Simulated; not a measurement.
# Cl6Au2, r2SCAN: a self-consistent calculation at fixed positions

Program: an electronic-structure code (development build), plane waves with its own PAW datasets. The cell is a known structure type with other elements put in, at an estimated volume. It was generated, and needn't be a real material.

## Input

Lengths are in Å, energies in eV and positions fractional. Keys for the starting density, mixing and convergence are left out.

```yaml
crystal:
  lattice:
    - [6.203396, 0.0, 0.0]
    - [-3.101698, 5.372303, 0.0]
    - [0.0, 0.0, 5.725354]
  atoms:
    - { symbol: Cl, position: [0.31, 0.0, 0.25] }
    - { symbol: Cl, position: [0.31, 0.31, 0.75] }
    - { symbol: Cl, position: [0.0, 0.31, 0.25] }
    - { symbol: Cl, position: [0.69, 0.0, 0.75] }
    - { symbol: Cl, position: [0.69, 0.69, 0.25] }
    - { symbol: Cl, position: [0.0, 0.69, 0.75] }
    - { symbol: Au, position: [0.0, 0.0, 0.0] }
    - { symbol: Au, position: [0.0, 0.0, 0.5] }
kpoints:
  mp_grid: { grid: [4, 4, 3], shift: [0.0, 0.0, 0.0] }
magnetization:
  spin_polarized: false
scf:
  occupations: { method: gaussian, width: 0.0104 }
  lower_state_search: "off"
hamiltonian:
  pseudopotentials: { kind: paw }
  xc: r2scan
basis:
  ecutwfc: 500
```

## Result

- Free energy: -32828.4339 eV per cell, -4103.5542 eV per atom (its zero depends on the PAW datasets)
- Energy extrapolated to zero smearing: -32828.4338 eV per cell
- Valence electrons: 80
- k-points at the start of the run: 8
- Spin: not polarised

Electrons near each atom are the smooth valence density's integral over a sphere (radii in Å: Cl 1.28, Au 1.40). The spheres may overlap, only waves up to 11 Å⁻¹ are summed, and the values aren't ionic charges.

| Atom | Electrons |
|---|---|
| Cl 1 | 6.25 |
| Cl 2 | 6.25 |
| Cl 3 | 6.25 |
| Cl 4 | 6.25 |
| Cl 5 | 6.25 |
| Cl 6 | 6.25 |
| Au 7 | 18.07 |
| Au 8 | 18.07 |

Long-wave Fourier components of the smooth valence density, as the integral over the cell of the density times exp(-iG·r), in electrons:

| h k l | d, Å | Re | Im |
|---|---|---|---|
| 1 0 0 | 5.372 | 34.8 | 0.00 |
| 1 -1 0 | 5.372 | 34.8 | 0.00 |
| 0 1 0 | 5.372 | 34.8 | 0.00 |
| 1 1 0 | 3.102 | 13.3 | 0.00 |
| 1 -2 0 | 3.102 | 13.3 | 0.00 |
| 2 -1 0 | 3.102 | 13.3 | 0.00 |
| 0 0 2 | 2.863 | 3.03 | 0.00 |
| 1 1 1 | 2.727 | -15.2 | 0.00 |
| 1 1 -1 | 2.727 | 15.2 | 0.00 |
| 1 -2 1 | 2.727 | -15.2 | 0.00 |
| 1 -2 -1 | 2.727 | 15.2 | 0.00 |
| 2 -1 1 | 2.727 | 15.2 | 0.00 |
| 2 -1 -1 | 2.727 | -15.2 | 0.00 |
| 2 0 0 | 2.686 | 17.9 | 0.00 |

This state isn't known to be the ground state.
